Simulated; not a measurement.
# Mo2K4O8F, r2SCAN +U: a self-consistent calculation at fixed positions

Program: an electronic-structure code (development build), plane waves with its own PAW datasets. The cell is a crystal's, with a point defect. It was generated, and needn't be a real material.

## Input

Lengths are in Å, energies in eV and positions fractional. Keys for the starting density, mixing and convergence are left out.

```yaml
crystal:
  lattice:
    - [0.060253, 6.166554, 0.060495]
    - [6.414169, -3.022102, -0.106283]
    - [3.500602, -0.035112, -6.816131]
  atoms:
    - { symbol: Mo, position: [0.173323, 0.354603, 0.766622] }
    - { symbol: Mo, position: [0.831556, 0.651461, 0.229237] }
    - { symbol: K, position: [0.845151, 0.682874, 0.740476] }
    - { symbol: K, position: [0.156749, 0.317975, 0.242862] }
    - { symbol: K, position: [0.501299, 0.015698, 0.758723] }
    - { symbol: K, position: [0.491651, 0.980145, 0.235416] }
    - { symbol: O, position: [0.331246, 0.667026, 0.620304] }
    - { symbol: O, position: [0.656723, 0.320719, 0.381221] }
    - { symbol: O, position: [0.084478, 0.179298, 0.63609] }
    - { symbol: O, position: [0.919165, 0.826007, 0.361021] }
    - { symbol: O, position: [0.378891, 0.288199, 0.920245] }
    - { symbol: O, position: [0.097126, 0.714404, 0.078244] }
    - { symbol: O, position: [0.617464, 0.714026, 0.076935] }
    - { symbol: O, position: [0.918135, 0.29752, 0.914266] }
    - { symbol: F, position: [0.975435, 0.459873, 0.519122] }
kpoints:
  mp_grid: { grid: [4, 3, 3], shift: [0.5, 0.0, 0.5] }
magnetization:
  spin_polarized: false
scf:
  occupations: { method: fermi_dirac, width: 0.0964 }
  lower_state_search: "off"
hamiltonian:
  pseudopotentials: { kind: paw }
  xc: r2scan
  hubbard:
    projectors: all-electron-ortho-atomic
    sites: [{ species: Mo, l: d, u_eff: 2.58 }]
basis:
  ecutwfc: 500
```

## Result

- Free energy: -21465.0739 eV per cell, -1431.0049 eV per atom (its zero depends on the PAW datasets)
- Energy extrapolated to zero smearing: -21464.9663 eV per cell
- Valence electrons: 119
- k-points at the start of the run: 18
- Spin: not polarised

Electrons near each atom are the smooth valence density's integral over a sphere (radii in Å: Mo 1.40, K 1.40, O 0.95, F 0.96). The spheres may overlap, only waves up to 11 Å⁻¹ are summed, and the values aren't ionic charges.

| Atom | Electrons |
|---|---|
| Mo 1 | 14.25 |
| Mo 2 | 13.74 |
| K 3 | 7.84 |
| K 4 | 7.84 |
| K 5 | 7.83 |
| K 6 | 7.82 |
| O 7 | 5.71 |
| O 8 | 5.60 |
| O 9 | 5.66 |
| O 10 | 5.67 |
| O 11 | 5.72 |
| O 12 | 5.71 |
| O 13 | 5.68 |
| O 14 | 5.77 |
| F 15 | 6.67 |

Eigenvalues of the Hubbard occupation matrices (for one spin):

- Mo 1 4d: 0.39 0.40 0.40 0.41 0.41
- Mo 2 4d: 0.38 0.39 0.40 0.41 0.41

Long-wave Fourier components of the smooth valence density, as its integral over the cell times exp(-iG·r), in electrons:

| h k l | d, Å | Re | Im |
|---|---|---|---|
| 0 0 1 | 6.773 | 1.43 | 1.17 |
| 0 1 1 | 5.936 | 19.7 | -0.03 |
| 0 1 0 | 5.696 | -17.1 | -1.36 |
| 1 0 0 | 5.483 | 15.9 | -0.42 |
| 1 -1 0 | 5.363 | 0.61 | 0.83 |
| 1 -1 -1 | 4.796 | 23.6 | 0.86 |
| 1 0 1 | 4.772 | 10.2 | -0.70 |
| 1 0 -1 | 3.886 | -22.8 | -2.45 |
| 0 1 2 | 3.792 | 14.3 | 0.35 |
| 1 -1 1 | 3.789 | -10.8 | -1.06 |
| 0 1 -1 | 3.607 | -13.3 | 3.23 |
| 1 1 1 | 3.540 | -3.07 | 0.33 |
| 1 -2 -1 | 3.484 | -15.0 | 1.84 |
| 0 0 2 | 3.387 | -23.2 | -3.07 |

This state isn't known to be the ground state.
